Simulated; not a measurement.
# Re5S4PBr2, PBE: a self-consistent calculation at fixed positions

Program: an electronic-structure code (development build), plane waves with its own PAW datasets. The cell is a slab in vacuum. It was generated, and needn't be a real material.

## Input

Lengths are in Å, energies in eV and positions fractional. Keys for the starting density, mixing and convergence are left out.

```yaml
crystal:
  lattice:
    - [6.07959, 0.0, 0.0]
    - [2.958872, -5.204553, 0.0]
    - [0.0, 0.0, 15.210526]
  atoms:
    - { symbol: Re, position: [0.987335, 0.412137, 0.405597] }
    - { symbol: Re, position: [0.363115, 0.65395, 0.061981] }
    - { symbol: Re, position: [0.633645, 0.106753, 0.272606] }
    - { symbol: Re, position: [0.440049, 0.645354, 0.270665] }
    - { symbol: Re, position: [0.587617, 0.059941, 0.062305] }
    - { symbol: S, position: [0.712394, 0.409509, 0.151697] }
    - { symbol: S, position: [0.2871, 0.111803, 0.174154] }
    - { symbol: P, position: [0.023415, 0.460208, 0.167252] }
    - { symbol: S, position: [0.985623, 0.630479, 0.275868] }
    - { symbol: S, position: [0.00827, 0.650445, 0.064508] }
    - { symbol: Br, position: [0.318792, 0.980209, 0.410071] }
    - { symbol: Br, position: [0.630988, 0.322507, 0.410435] }
kpoints:
  mp_grid: { grid: [4, 4, 1], shift: [0.0, 0.0, 0.0] }
magnetization:
  spin_polarized: false
scf:
  occupations: { method: fermi_dirac }
  lower_state_search: "off"
hamiltonian:
  pseudopotentials: { kind: paw }
  xc: pbe
basis:
  ecutwfc: 420
```

## Result

- Free energy: -64251.2517 eV per cell, -5354.2710 eV per atom (its zero depends on the PAW datasets)
- Energy extrapolated to zero smearing: -64250.9710 eV per cell
- Valence electrons: 118
- k-points at the start of the run: 10
- Spin: not polarised

Electrons near each atom are the smooth valence density's integral over a sphere (radii in Å: Re 1.40, S 1.32, P 1.39, Br 1.40). The spheres may overlap, only waves up to 11 Å⁻¹ are summed, and the values aren't ionic charges.

| Atom | Electrons |
|---|---|
| Re 1 | 13.55 |
| Re 2 | 13.54 |
| Re 3 | 13.36 |
| Re 4 | 13.35 |
| Re 5 | 13.25 |
| S 6 | 5.72 |
| S 7 | 5.75 |
| P 8 | 6.38 |
| S 9 | 5.79 |
| S 10 | 5.94 |
| Br 11 | 6.18 |
| Br 12 | 6.25 |

Long-wave Fourier components of the smooth valence density, as its integral over the cell times exp(-iG·r), in electrons:

| h k l | d, Å | Re | Im |
|---|---|---|---|
| 0 0 1 | 15.210 | 12.4 | -77.5 |
| 0 0 2 | 7.605 | -4.90 | -3.33 |
| 1 0 0 | 5.285 | -20.8 | 1.34 |
| 1 1 0 | 5.214 | -1.63 | 4.29 |
| 0 1 0 | 5.205 | -10.4 | -2.06 |
| 0 0 3 | 5.070 | 13.9 | -22.5 |
| 1 0 1 | 4.992 | -12.2 | 11.3 |
| 1 0 -1 | 4.992 | -18.1 | -17.9 |
| 1 1 1 | 4.932 | 7.55 | 15.0 |
| 1 1 -1 | 4.932 | 2.69 | 14.9 |
| 0 1 1 | 4.924 | 3.24 | 20.0 |
| 0 1 -1 | 4.924 | 7.48 | 5.51 |
| 1 0 2 | 4.340 | 2.21 | 5.13 |
| 1 0 -2 | 4.340 | 8.78 | -15.5 |

This state isn't known to be the ground state.
